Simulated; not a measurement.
# Ir4Sb4S4, a composed functional: a self-consistent calculation at fixed positions

Program: an electronic-structure code (development build), plane waves with its own PAW datasets. The cell is strained, with displaced atoms. It was generated, and needn't be a real material.

## Input

Lengths are in Å, energies in eV and positions fractional. Keys for the starting density, mixing and convergence are left out.

```yaml
crystal:
  lattice:
    - [6.092887, 0.06111, 0.015315]
    - [0.06111, 6.002477, -0.002045]
    - [0.015315, -0.002045, 5.995844]
  atoms:
    - { symbol: Ir, position: [0.994531, 0.243785, 0.009956] }
    - { symbol: Ir, position: [0.01333, 0.746111, 0.493992] }
    - { symbol: Ir, position: [0.487447, 0.270902, 0.51366] }
    - { symbol: Ir, position: [0.480319, 0.722596, 0.978668] }
    - { symbol: Sb, position: [0.372747, 0.625952, 0.388762] }
    - { symbol: Sb, position: [0.621353, 0.361427, 0.884535] }
    - { symbol: Sb, position: [0.11432, 0.641962, 0.896649] }
    - { symbol: Sb, position: [0.881854, 0.365765, 0.374806] }
    - { symbol: S, position: [0.628525, 0.870568, 0.611745] }
    - { symbol: S, position: [0.375386, 0.151746, 0.129472] }
    - { symbol: S, position: [0.90685, 0.879693, 0.115459] }
    - { symbol: S, position: [0.128249, 0.132362, 0.609348] }
kpoints:
  mp_grid: { grid: [3, 3, 3], shift: [0.5, 0.0, 0.5] }
magnetization:
  spin_polarized: false
scf:
  occupations: { method: methfessel_paxton, width: 0.047 }
  lower_state_search: "off"
hamiltonian:
  pseudopotentials: { kind: paw }
  xc: { exchange: rpw86, correlation: pbe }
basis:
  ecutwfc: 420
```

## Result

- Free energy: -77854.0622 eV per cell, -6487.8385 eV per atom (its zero depends on the PAW datasets)
- Energy extrapolated to zero smearing: -77854.0622 eV per cell
- Valence electrons: 152
- k-points at the start of the run: 14
- Spin: not polarised

Electrons near each atom are the smooth valence density's integral over a sphere (radii in Å: Ir 1.40, Sb 1.40, S 1.32). The spheres may overlap, only waves up to 11 Å⁻¹ are summed, and the values aren't ionic charges.

| Atom | Electrons |
|---|---|
| Ir 1 | 16.35 |
| Ir 2 | 16.30 |
| Ir 3 | 16.37 |
| Ir 4 | 16.29 |
| Sb 5 | 13.63 |
| Sb 6 | 13.65 |
| Sb 7 | 13.64 |
| Sb 8 | 13.49 |
| S 9 | 5.41 |
| S 10 | 5.45 |
| S 11 | 5.61 |
| S 12 | 5.48 |

Long-wave Fourier components of the smooth valence density, as its integral over the cell times exp(-iG·r), in electrons:

| h k l | d, Å | Re | Im |
|---|---|---|---|
| 1 0 0 | 6.092 | 1.54 | -4.60 |
| 0 1 0 | 6.002 | -25.1 | -1.02 |
| 0 0 1 | 5.996 | 0.35 | 0.17 |
| 1 1 0 | 4.319 | 22.0 | 2.48 |
| 1 0 1 | 4.284 | 0.62 | -3.99 |
| 1 0 -1 | 4.262 | 2.26 | 6.78 |
| 0 1 -1 | 4.243 | 2.04 | -0.87 |
| 0 1 1 | 4.240 | -1.64 | 0.42 |
| 1 -1 0 | 4.233 | -12.4 | -0.90 |
| 1 1 1 | 3.510 | -5.13 | -23.6 |
| 1 1 -1 | 3.499 | 12.9 | -24.2 |
| 1 -1 1 | 3.465 | 8.08 | 23.5 |
| 1 -1 -1 | 3.451 | -11.1 | 21.8 |
| 2 0 0 | 3.046 | 43.0 | 2.97 |

This state isn't known to be the ground state.
